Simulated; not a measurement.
# Ba2B2Zn2, r2SCAN: a self-consistent calculation at fixed positions

Program: an electronic-structure code (development build), plane waves with its own PAW datasets. The cell is a known structure type with other elements put in, at an estimated volume. It was generated, and needn't be a real material.

## Input

Lengths are in Å, energies in eV and positions fractional. Keys for the starting density, mixing and convergence are left out.

```yaml
crystal:
  lattice:
    - [2.099958, 3.637231, 0.0]
    - [-2.099958, 3.637231, 0.0]
    - [0.0, 0.0, 9.270069]
  atoms:
    - { symbol: Ba, position: [0.0, 0.0, 0.0] }
    - { symbol: Ba, position: [0.0, 0.0, 0.5] }
    - { symbol: B, position: [0.3333, 0.3334, 0.25] }
    - { symbol: B, position: [0.6666, 0.6667, 0.75] }
    - { symbol: Zn, position: [0.3333, 0.3334, 0.75] }
    - { symbol: Zn, position: [0.6666, 0.6667, 0.25] }
kpoints:
  mp_grid: { grid: [5, 5, 2], shift: [0.0, 0.0, 0.5] }
magnetization:
  spin_polarized: false
scf:
  occupations: { method: fermi_dirac }
  lower_state_search: "off"
hamiltonian:
  pseudopotentials: { kind: paw }
  xc: r2scan
basis:
  ecutwfc: 500
```

## Result

- Free energy: -18891.3249 eV per cell, -3148.5542 eV per atom (its zero depends on the PAW datasets)
- Energy extrapolated to zero smearing: -18891.2437 eV per cell
- Valence electrons: 50
- k-points at the start of the run: 9
- Spin: not polarised

Electrons near each atom are the smooth valence density's integral over a sphere (radii in Å: Ba 1.40, B 1.15, Zn 1.40). The spheres may overlap, only waves up to 11 Å⁻¹ are summed, and the values aren't ionic charges.

| Atom | Electrons |
|---|---|
| Ba 1 | 7.37 |
| Ba 2 | 7.37 |
| B 3 | 2.33 |
| B 4 | 2.33 |
| Zn 5 | 11.24 |
| Zn 6 | 11.24 |

Long-wave Fourier components of the smooth valence density, as its integral over the cell times exp(-iG·r), in electrons:

| h k l | d, Å | Re | Im |
|---|---|---|---|
| 0 0 2 | 4.635 | -12.9 | 0.00 |
| 0 1 0 | 3.637 | -1.81 | 0.00 |
| 1 0 0 | 3.637 | -1.81 | 0.00 |
| 1 1 0 | 3.637 | -1.80 | 0.00 |
| 0 1 1 | 3.386 | 12.7 | 0.00 |
| 0 1 -1 | 3.386 | -12.7 | 0.00 |
| 1 0 1 | 3.386 | 12.7 | 0.00 |
| 1 0 -1 | 3.386 | -12.7 | 0.00 |
| 1 1 1 | 3.386 | -12.7 | 0.00 |
| 1 1 -1 | 3.386 | 12.7 | 0.00 |
| 0 1 2 | 2.861 | 15.7 | 0.00 |
| 0 1 -2 | 2.861 | 15.7 | 0.00 |
| 1 0 2 | 2.861 | 15.7 | 0.00 |
| 1 0 -2 | 2.861 | 15.7 | 0.00 |

This state isn't known to be the ground state.
